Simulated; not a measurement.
# CsAs, LDA with spin-orbit coupling: a self-consistent calculation at fixed positions

Program: an electronic-structure code (development build), plane waves with its own PAW datasets. The cell is a known structure type with other elements put in, at an estimated volume. It was generated, and needn't be a real material.

## Input

Lengths are in Å, energies in eV and positions fractional. Keys for the starting density, mixing and convergence are left out.

```yaml
crystal:
  lattice:
    - [0.0, 3.19421, 3.19421]
    - [3.19421, 0.0, 3.19421]
    - [3.19421, 3.19421, 0.0]
  atoms:
    - { symbol: Cs, position: [0.0, 0.0, 0.0] }
    - { symbol: As, position: [0.5, 0.5, 0.5] }
kpoints:
  mp_grid: { grid: [5, 5, 5], shift: [0.0, 0.0, 0.0] }
magnetization:
  noncollinear: true
  spin_orbit: true
scf:
  occupations: { method: gaussian, width: 0.0582 }
hamiltonian:
  pseudopotentials: { kind: paw_fr }
  xc: lda
basis:
  ecutwfc: 420
```

## Result

- Free energy: -10281.4207 eV per cell, -5140.7104 eV per atom (its zero depends on the PAW datasets)
- Energy extrapolated to zero smearing: -10281.4153 eV per cell
- Valence electrons: 24
- k-points at the start of the run: 10
- Spin: spinor wavefunctions, with every site's spin moment under 0.01 μB

Electrons near each atom are the smooth valence density's integral over a sphere (radii in Å: Cs 1.40, As 1.40). The spheres may overlap, only waves up to 11 Å⁻¹ are summed, and the values aren't ionic charges.

| Atom | Electrons |
|---|---|
| Cs 1 | 6.73 |
| As 2 | 13.85 |

Long-wave Fourier components of the smooth valence density, as its integral over the cell times exp(-iG·r), in electrons:

| h k l | d, Å | Re | Im |
|---|---|---|---|
| 0 0 1 | 3.688 | -7.14 | 0.00 |
| 0 1 0 | 3.688 | -7.14 | 0.00 |
| 1 0 0 | 3.688 | -7.14 | 0.00 |
| 1 1 1 | 3.688 | -7.14 | 0.00 |
| 0 1 1 | 3.194 | 13.8 | 0.00 |
| 1 0 1 | 3.194 | 13.8 | 0.00 |
| 1 1 0 | 3.194 | 13.8 | 0.00 |
| 0 1 -1 | 2.259 | 9.25 | 0.00 |
| 1 0 -1 | 2.259 | 9.25 | 0.00 |
| 1 1 2 | 2.259 | 9.25 | 0.00 |
| 1 2 1 | 2.259 | 9.25 | 0.00 |
| 1 -1 0 | 2.259 | 9.25 | 0.00 |
| 2 1 1 | 2.259 | 9.25 | 0.00 |
| 0 2 1 | 1.926 | -6.40 | 0.00 |

A later search on this cell and these settings reached a lower state, so the state above isn't the ground state.
